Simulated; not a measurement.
# Cl8Tl2PdHg2, r2SCAN: a self-consistent calculation at fixed positions

Program: an electronic-structure code (development build), plane waves with its own PAW datasets. The cell is a slab in vacuum. It was generated, and needn't be a real material.

## Input

Lengths are in Å, energies in eV and positions fractional. Keys for the starting density, mixing and convergence are left out.

```yaml
crystal:
  lattice:
    - [6.764965, 0.0, 0.0]
    - [3.157301, -5.834937, 0.0]
    - [0.0, 0.0, 25.2232457]
  atoms:
    - { symbol: Cl, position: [0.997173, 0.957201, 0.37310439] }
    - { symbol: Cl, position: [0.303109, 0.299442, 0.59660388] }
    - { symbol: Tl, position: [0.47824, 0.493481, 0.42142575] }
    - { symbol: Tl, position: [0.788159, 0.762567, 0.53722674] }
    - { symbol: Pd, position: [0.145727, 0.108424, 0.4870911] }
    - { symbol: Cl, position: [0.583638, 0.646871, 0.65481265] }
    - { symbol: Cl, position: [0.937324, 0.943299, 0.66300927] }
    - { symbol: Hg, position: [0.122111, 0.170777, 0.33699073] }
    - { symbol: Hg, position: [0.012415, 0.166579, 0.63301545] }
    - { symbol: Cl, position: [0.464991, 0.954139, 0.43841655] }
    - { symbol: Cl, position: [0.289448, 0.817611, 0.52620466] }
    - { symbol: Cl, position: [0.762297, 0.302125, 0.52090172] }
    - { symbol: Cl, position: [0.00189, 0.466473, 0.43417231] }
kpoints:
  mp_grid: { grid: [3, 3, 1], shift: [0.5, 0.5, 0.0] }
magnetization:
  spin_polarized: false
scf:
  occupations: { method: fermi_dirac, width: 0.1323 }
  lower_state_search: "off"
hamiltonian:
  pseudopotentials: { kind: paw }
  xc: r2scan
efield:
  axis: 3
  dipole_correction: true
basis:
  ecutwfc: 500
```

## Result

- Free energy: -66231.0600 eV per cell, -5094.6969 eV per atom (its zero depends on the PAW datasets)
- Energy extrapolated to zero smearing: -66230.8066 eV per cell
- Valence electrons: 140
- k-points at the start of the run: 5
- Spin: not polarised

Electrons near each atom are the smooth valence density's integral over a sphere (radii in Å: Cl 1.28, Tl 1.40, Pd 1.40, Hg 1.40). The spheres may overlap, only waves up to 11 Å⁻¹ are summed, and the values aren't ionic charges.

| Atom | Electrons |
|---|---|
| Cl 1 | 6.33 |
| Cl 2 | 6.08 |
| Tl 3 | 11.11 |
| Tl 4 | 11.09 |
| Pd 5 | 17.68 |
| Cl 6 | 6.01 |
| Cl 7 | 6.72 |
| Hg 8 | 18.61 |
| Hg 9 | 18.90 |
| Cl 10 | 6.27 |
| Cl 11 | 6.58 |
| Cl 12 | 6.20 |
| Cl 13 | 6.19 |

Long-wave Fourier components of the smooth valence density, as its integral over the cell times exp(-iG·r), in electrons:

| h k l | d, Å | Re | Im |
|---|---|---|---|
| 0 0 1 | 25.223 | -110 | 0.60 |
| 0 0 2 | 12.612 | 43.2 | -0.61 |
| 0 0 3 | 8.408 | 9.99 | -1.25 |
| 0 0 4 | 6.306 | -19.0 | 5.60 |
| 1 0 0 | 5.950 | 34.8 | -18.5 |
| 0 1 0 | 5.835 | 25.6 | -27.0 |
| 1 0 1 | 5.791 | -37.0 | 15.0 |
| 1 0 -1 | 5.791 | -7.48 | 12.1 |
| 1 1 0 | 5.754 | 7.75 | -49.1 |
| 0 1 1 | 5.685 | -24.1 | 18.0 |
| 0 1 -1 | 5.685 | -10.8 | 16.9 |
| 1 1 1 | 5.610 | -7.93 | 41.6 |
| 1 1 -1 | 5.610 | -0.16 | 30.7 |
| 1 0 2 | 5.381 | 13.0 | -8.78 |

This state isn't known to be the ground state.
